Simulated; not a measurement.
# H3MgK, PBE: a self-consistent calculation at fixed positions

Program: an electronic-structure code (development build), plane waves with its own PAW datasets. The cell is strained, with displaced atoms. It was generated, and needn't be a real material.

## Input

Lengths are in Å, energies in eV and positions fractional. Keys for the starting density, mixing and convergence are left out.

```yaml
crystal:
  lattice:
    - [4.136293, -0.013123, -0.036473]
    - [-0.013123, 4.065475, -0.092959]
    - [-0.036473, -0.092959, 4.05477]
  atoms:
    - { symbol: H, position: [0.982992, 0.543369, 0.471646] }
    - { symbol: H, position: [0.490991, 0.009345, 0.485043] }
    - { symbol: H, position: [0.4887, 0.498321, 0.027838] }
    - { symbol: Mg, position: [0.481531, 0.492497, 0.494168] }
    - { symbol: K, position: [0.989568, 0.017504, 0.019535] }
kpoints:
  mp_grid: { grid: [4, 5, 5], shift: [0.0, 0.5, 0.0] }
magnetization:
  spin_polarized: false
scf:
  occupations: { method: fermi_dirac }
  lower_state_search: "off"
hamiltonian:
  pseudopotentials: { kind: paw }
  xc: pbe
basis:
  ecutwfc: 420
```

## Result

- Free energy: -3510.3696 eV per cell, -702.0739 eV per atom (its zero depends on the PAW datasets)
- Energy extrapolated to zero smearing: -3510.3696 eV per cell
- Valence electrons: 22
- k-points at the start of the run: 51
- Spin: not polarised

Electrons near each atom are the smooth valence density's integral over a sphere (radii in Å: H 0.66, Mg 1.40, K 1.40). The spheres may overlap, only waves up to 11 Å⁻¹ are summed, and the values aren't ionic charges.

| Atom | Electrons |
|---|---|
| H 1 | 0.65 |
| H 2 | 0.66 |
| H 3 | 0.66 |
| Mg 4 | 8.94 |
| K 5 | 7.86 |

Long-wave Fourier components of the smooth valence density, as its integral over the cell times exp(-iG·r), in electrons:

| h k l | d, Å | Re | Im |
|---|---|---|---|
| 1 0 0 | 4.136 | -2.52 | -0.53 |
| 0 1 0 | 4.062 | -2.56 | -0.89 |
| 0 0 1 | 4.051 | -2.60 | -1.50 |
| 0 1 -1 | 2.937 | 11.1 | -0.24 |
| 1 0 -1 | 2.921 | 11.0 | 1.29 |
| 1 -1 0 | 2.908 | 11.1 | 0.99 |
| 1 1 0 | 2.888 | 10.9 | 1.13 |
| 1 0 1 | 2.868 | 10.9 | 0.78 |
| 0 1 1 | 2.805 | 10.7 | -0.46 |
| 1 1 -1 | 2.404 | -0.51 | -0.60 |
| 1 -1 1 | 2.385 | -0.60 | -0.08 |
| 1 -1 -1 | 2.340 | -0.82 | 1.22 |
| 1 1 1 | 2.303 | -0.64 | -1.88 |
| 2 0 0 | 2.068 | 10.4 | 2.01 |

This state isn't known to be the ground state.
